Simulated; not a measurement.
# I4GeHgFe2, LDA with spin-orbit coupling: a self-consistent calculation at fixed positions

Program: an electronic-structure code (development build), plane waves with its own PAW datasets. The cell is a known structure type with other elements put in, at an estimated volume. It was generated, and needn't be a real material.

## Input

Lengths are in Å, energies in eV and positions fractional. Keys for the starting density, mixing and convergence are left out.

```yaml
crystal:
  lattice:
    - [0.0, 6.429792, 0.0]
    - [6.429792, 0.0, 0.0]
    - [3.214896, 3.214896, -6.176517]
  atoms:
    - { symbol: I, position: [0.4, 0.4, 0.7358] }
    - { symbol: I, position: [0.6, 0.1358, 0.2642] }
    - { symbol: I, position: [0.8642, 0.8642, 0.7358] }
    - { symbol: I, position: [0.1358, 0.6, 0.2642] }
    - { symbol: Ge, position: [0.5, 0.5, 0.0] }
    - { symbol: Hg, position: [0.0, 0.0, 0.0] }
    - { symbol: Fe, position: [0.75, 0.25, 0.5], spin: 4, spin_axis: [0.41918, 0.41918, -0.80534] }
    - { symbol: Fe, position: [0.25, 0.75, 0.5], spin: 4, spin_axis: [0.41918, 0.41918, -0.80534] }
kpoints:
  mp_grid: { grid: [3, 3, 3], shift: [0.0, 0.0, 0.0] }
magnetization:
  noncollinear: true
  spin_orbit: true
scf:
  occupations: { method: fermi_dirac }
hamiltonian:
  pseudopotentials: { kind: paw_fr }
  xc: lda
basis:
  ecutwfc: 420
```

## Result

- Free energy: -56047.6155 eV per cell, -7005.9519 eV per atom (its zero depends on the PAW datasets)
- Energy extrapolated to zero smearing: -56047.4588 eV per cell
- Valence electrons: 134
- k-points at the start of the run: 15
- Spin: spinor wavefunctions
- Total spin moment of the cell: about (0.1, 0.1, -5.8) μB

Electrons near each atom are the smooth valence density's integral over a sphere (radii in Å: I 1.40, Ge 1.40, Hg 1.40, Fe 1.40). The spheres may overlap, only waves up to 11 Å⁻¹ are summed, and the values aren't ionic charges. The spin moments are the program's own, under a smooth weight round each atom that overlaps its neighbours', so an atom can show some of a neighbour's spin and they needn't add up to the total.

| Atom | Electrons | Spin moment (x, y, z), μB |
|---|---|---|
| I 1 | 15.14 | 0.00, 0.00, -0.05 |
| I 2 | 15.14 | 0.00, 0.00, -0.05 |
| I 3 | 15.14 | 0.00, 0.00, -0.05 |
| I 4 | 15.14 | 0.00, 0.00, -0.05 |
| Ge 5 | 12.85 | 0.00, 0.00, 0.02 |
| Hg 6 | 18.65 | 0.00, 0.00, -0.03 |
| Fe 7 | 15.24 | 0.05, 0.04, -2.54 |
| Fe 8 | 15.24 | 0.04, 0.05, -2.54 |

Long-wave Fourier components of the smooth valence density, as its integral over the cell times exp(-iG·r), in electrons:

| h k l | d, Å | Re | Im |
|---|---|---|---|
| 0 0 1 | 6.176 | -4.26 | 0.00 |
| 0 1 0 | 5.703 | 0.75 | 0.00 |
| 0 1 1 | 5.703 | 0.75 | 0.00 |
| 1 0 0 | 5.703 | 0.75 | 0.00 |
| 1 0 1 | 5.703 | 0.75 | 0.00 |
| 1 1 1 | 4.546 | 1.20 | 0.00 |
| 1 -1 0 | 4.546 | 1.20 | 0.00 |
| 1 1 0 | 3.662 | 50.2 | 46.0 |
| 1 1 2 | 3.662 | 50.2 | -46.0 |
| 1 -1 1 | 3.662 | 50.2 | 46.0 |
| 1 -1 -1 | 3.662 | 50.2 | -46.0 |
| 0 1 2 | 3.468 | 7.67 | 0.00 |
| 0 1 -1 | 3.468 | 7.67 | 0.00 |
| 1 0 2 | 3.468 | 7.67 | 0.00 |

This state isn't known to be the ground state.
